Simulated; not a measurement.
# Li4O8Ga4, a composed functional: a self-consistent calculation at fixed positions

Program: an electronic-structure code (development build), plane waves with its own PAW datasets. The cell is disordered. It was generated, and needn't be a real material.

## Input

Lengths are in Å, energies in eV and positions fractional. Keys for the starting density, mixing and convergence are left out.

```yaml
crystal:
  lattice:
    - [5.806181, 0.701244, -1.902469]
    - [-1.452594, 5.656327, 0.580776]
    - [-0.5668, -1.107291, 5.834937]
  atoms:
    - { symbol: Li, position: [0.481743, 0.606826, 0.774407] }
    - { symbol: Li, position: [0.90359, 0.254298, 0.115694] }
    - { symbol: Li, position: [0.4508, 0.005478, 0.971377] }
    - { symbol: Li, position: [0.345954, 0.396532, 0.099965] }
    - { symbol: O, position: [0.206255, 0.062574, 0.215331] }
    - { symbol: O, position: [0.271978, 0.005848, 0.556505] }
    - { symbol: O, position: [0.287937, 0.321603, 0.448183] }
    - { symbol: O, position: [0.742912, 0.411474, 0.350062] }
    - { symbol: Ga, position: [0.937489, 0.917559, 0.81993] }
    - { symbol: Ga, position: [0.775032, 0.773377, 0.259844] }
    - { symbol: Ga, position: [0.185342, 0.696929, 0.289777] }
    - { symbol: Ga, position: [0.580139, 0.031381, 0.452861] }
    - { symbol: O, position: [0.006642, 0.42491, 0.731088] }
    - { symbol: O, position: [0.873886, 0.564373, 0.911428] }
    - { symbol: O, position: [0.588619, 0.265699, 0.752488] }
    - { symbol: O, position: [0.160144, 0.187909, 0.719062] }
kpoints:
  mp_grid: { grid: [4, 3, 4], shift: [0.5, 0.5, 0.0] }
magnetization:
  spin_polarized: false
scf:
  occupations: { method: methfessel_paxton, width: 0.0502 }
  lower_state_search: "off"
hamiltonian:
  pseudopotentials: { kind: paw }
  xc: { exchange: { b88: 0.38, rpw86: 0.62 }, correlation: pbe }
basis:
  ecutwfc: 420
```

## Result

- Free energy: -20598.2578 eV per cell, -1287.3911 eV per atom (its zero depends on the PAW datasets)
- Energy extrapolated to zero smearing: -20598.2576 eV per cell
- Valence electrons: 112
- k-points at the start of the run: 24
- Spin: not polarised

Electrons near each atom are the smooth valence density's integral over a sphere (radii in Å: Li 1.40, O 0.95, Ga 1.40). The spheres may overlap, only waves up to 11 Å⁻¹ are summed, and the values aren't ionic charges.

| Atom | Electrons |
|---|---|
| Li 1 | 2.64 |
| Li 2 | 2.86 |
| Li 3 | 2.76 |
| Li 4 | 2.84 |
| O 5 | 5.53 |
| O 6 | 5.46 |
| O 7 | 5.38 |
| O 8 | 5.41 |
| Ga 9 | 11.89 |
| Ga 10 | 11.93 |
| Ga 11 | 12.00 |
| Ga 12 | 12.03 |
| O 13 | 5.29 |
| O 14 | 5.44 |
| O 15 | 5.41 |
| O 16 | 5.41 |

Long-wave Fourier components of the smooth valence density, as the integral over the cell of the density times exp(-iG·r), in electrons:

| h k l | d, Å | Re | Im |
|---|---|---|---|
| 0 1 0 | 5.744 | 12.5 | 1.71 |
| 1 0 0 | 5.491 | 9.46 | 0.55 |
| 0 0 1 | 5.382 | -12.4 | -6.09 |
| 1 0 -1 | 5.083 | 16.3 | -0.32 |
| 1 -1 0 | 4.427 | 2.31 | -14.6 |
| 0 1 -1 | 4.225 | -24.2 | 4.34 |
| 1 -1 -1 | 3.912 | 10.6 | -8.13 |
| 1 1 -1 | 3.710 | 4.50 | -6.00 |
| 0 1 1 | 3.685 | 8.73 | 9.23 |
| 1 1 0 | 3.629 | -13.9 | 8.05 |
| 1 0 1 | 3.216 | 10.8 | 12.3 |
| 1 -1 1 | 3.075 | 9.29 | 5.11 |
| 2 0 -1 | 3.026 | 17.5 | -15.8 |
| 1 0 -2 | 2.971 | -7.07 | -4.31 |

This state isn't known to be the ground state.
